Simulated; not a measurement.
# Pd2O4Ni2, PBE +U: a self-consistent calculation at fixed positions

Program: an electronic-structure code (development build), plane waves with its own PAW datasets. The cell is a known structure type with other elements put in, at an estimated volume. It was generated, and needn't be a real material.

## Input

Lengths are in Å, energies in eV and positions fractional. Keys for the starting density, mixing and convergence are left out.

```yaml
crystal:
  lattice:
    - [2.86967424, 0.0, 0.0]
    - [-1.43483712, 2.48521285, 0.0]
    - [-2.86967424, 1.65680322, 11.70242852]
  atoms:
    - { symbol: Pd, position: [0.0, 0.0, 0.0], spin: 1.0 }
    - { symbol: Pd, position: [0.0, 0.0, 0.5], spin: -1.0 }
    - { symbol: O, position: [0.1112, 0.8888, 0.1668] }
    - { symbol: O, position: [0.1112, 0.8888, 0.6668] }
    - { symbol: O, position: [0.8888, 0.1112, 0.3332] }
    - { symbol: O, position: [0.8888, 0.1112, 0.8332] }
    - { symbol: Ni, position: [0.5, 0.5, 0.25], spin: 2.0 }
    - { symbol: Ni, position: [0.5, 0.5, 0.75], spin: -2.0 }
kpoints:
  mp_grid: { grid: [7, 7, 2], shift: [0.0, 0.0, 0.0] }
magnetization:
  spin_polarized: true
scf:
  occupations: { method: fermi_dirac }
hamiltonian:
  pseudopotentials: { kind: paw }
  xc: pbe
  hubbard:
    projectors: all-electron-ortho-atomic
    sites:
      - { species: Ni, l: d, u_eff: 1.88 }
      - { species: Pd, l: d, u_eff: 2.01 }
basis:
  ecutwfc: 420
```

## Result

- Free energy: -27887.1194 eV per cell, -3485.8899 eV per atom (its zero depends on the PAW datasets)
- Energy extrapolated to zero smearing: -27887.0585 eV per cell
- Valence electrons: 96
- k-points at the start of the run: 32
- Spin: collinear
- Total spin moment of the cell: about 0.0 μB

Electrons near each atom are the smooth valence density's integral over a sphere (radii in Å: Pd 1.40, O 0.95, Ni 1.38). The spheres may overlap, only waves up to 11 Å⁻¹ are summed, and the values aren't ionic charges. The spin moments are the program's own, from other spheres that don't overlap.

| Atom | Electrons | Spin moment, μB |
|---|---|---|
| Pd 1 | 17.52 | 0.00 |
| Pd 2 | 17.52 | 0.00 |
| O 3 | 5.73 | 0.00 |
| O 4 | 5.73 | 0.00 |
| O 5 | 5.73 | 0.00 |
| O 6 | 5.73 | 0.00 |
| Ni 7 | 18.68 | 0.91 |
| Ni 8 | 18.68 | -0.91 |

Long-wave Fourier components of the smooth valence density, as its integral over the cell times exp(-iG·r), in electrons:

| h k l | d, Å | Re | Im |
|---|---|---|---|
| 0 0 2 | 5.851 | -12.3 | 0.00 |
| 0 0 4 | 2.926 | 40.9 | 0.00 |
| 0 1 0 | 2.461 | 6.54 | 0.00 |
| 1 0 0 | 2.461 | 6.54 | 0.00 |
| 1 -1 -2 | 2.461 | 6.54 | 0.00 |
| 0 1 2 | 2.391 | 45.0 | 0.00 |
| 1 0 -2 | 2.391 | 45.0 | 0.00 |
| 1 -1 0 | 2.391 | 45.0 | 0.00 |
| 0 1 -2 | 2.163 | 26.3 | 0.00 |
| 1 0 2 | 2.163 | 26.3 | 0.00 |
| 1 -1 -4 | 2.163 | 26.3 | 0.00 |
| 0 1 4 | 2.028 | -17.4 | 0.00 |
| 1 0 -4 | 2.028 | -17.4 | 0.00 |
| 1 -1 2 | 2.028 | -17.4 | 0.00 |

This state isn't known to be the ground state.
